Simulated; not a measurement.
# S2Cu4, r2SCAN: a self-consistent calculation at fixed positions

Program: an electronic-structure code (development build), plane waves with its own PAW datasets. The cell is a known structure type with other elements put in, then strained and with its atoms displaced. It was generated, and needn't be a real material.

## Input

Lengths are in Å, energies in eV and positions fractional. Keys for the starting density, mixing and convergence are left out.

```yaml
crystal:
  lattice:
    - [1.827596, 3.204369, 0.027308]
    - [1.875509, -3.233578, 0.001256]
    - [-0.056213, -0.031255, -7.982938]
  atoms:
    - { symbol: S, position: [0.808339, 0.182412, 0.751625] }
    - { symbol: S, position: [0.21415, 0.804373, 0.247695] }
    - { symbol: Cu, position: [0.994867, 0.982091, 0.001804] }
    - { symbol: Cu, position: [0.988281, 0.979185, 0.494081] }
    - { symbol: Cu, position: [0.410632, 0.521275, 0.728394] }
    - { symbol: Cu, position: [0.52646, 0.45922, 0.237836] }
kpoints:
  mp_grid: { grid: [6, 6, 3], shift: [0.0, 0.0, 0.0] }
magnetization:
  spin_polarized: false
scf:
  occupations: { method: fermi_dirac, width: 0.0404 }
  lower_state_search: "off"
hamiltonian:
  pseudopotentials: { kind: paw }
  xc: r2scan
basis:
  ecutwfc: 500
```

## Result

- Free energy: -28336.5446 eV per cell, -4722.7574 eV per atom (its zero depends on the PAW datasets)
- Energy extrapolated to zero smearing: -28336.5432 eV per cell
- Valence electrons: 88
- k-points at the start of the run: 56
- Spin: not polarised

Electrons near each atom are the smooth valence density's integral over a sphere (radii in Å: S 1.32, Cu 1.40). The spheres may overlap, only waves up to 11 Å⁻¹ are summed, and the values aren't ionic charges.

| Atom | Electrons |
|---|---|
| S 1 | 5.87 |
| S 2 | 5.76 |
| Cu 3 | 18.42 |
| Cu 4 | 18.41 |
| Cu 5 | 19.25 |
| Cu 6 | 19.22 |

Long-wave Fourier components of the smooth valence density, as the integral over the cell of the density times exp(-iG·r), in electrons:

| h k l | d, Å | Re | Im |
|---|---|---|---|
| 0 0 1 | 7.982 | -0.93 | -0.99 |
| 0 0 2 | 3.991 | -6.86 | -6.02 |
| 0 1 0 | 3.231 | 2.60 | 1.91 |
| 1 -1 0 | 3.219 | 50.7 | 1.92 |
| 1 0 0 | 3.188 | 4.16 | -4.07 |
| 0 1 -1 | 3.004 | 1.61 | -0.05 |
| 1 -1 -1 | 2.994 | 18.0 | 0.47 |
| 0 1 1 | 2.986 | 0.24 | -1.55 |
| 1 0 -1 | 2.978 | -4.59 | -1.14 |
| 1 -1 1 | 2.977 | -19.0 | -4.56 |
| 1 0 1 | 2.944 | 5.89 | 2.38 |
| 0 0 3 | 2.661 | 2.24 | -1.25 |
| 0 1 -2 | 2.522 | 50.7 | -1.36 |
| 1 -1 -2 | 2.515 | 6.12 | -1.09 |

This state isn't known to be the ground state.
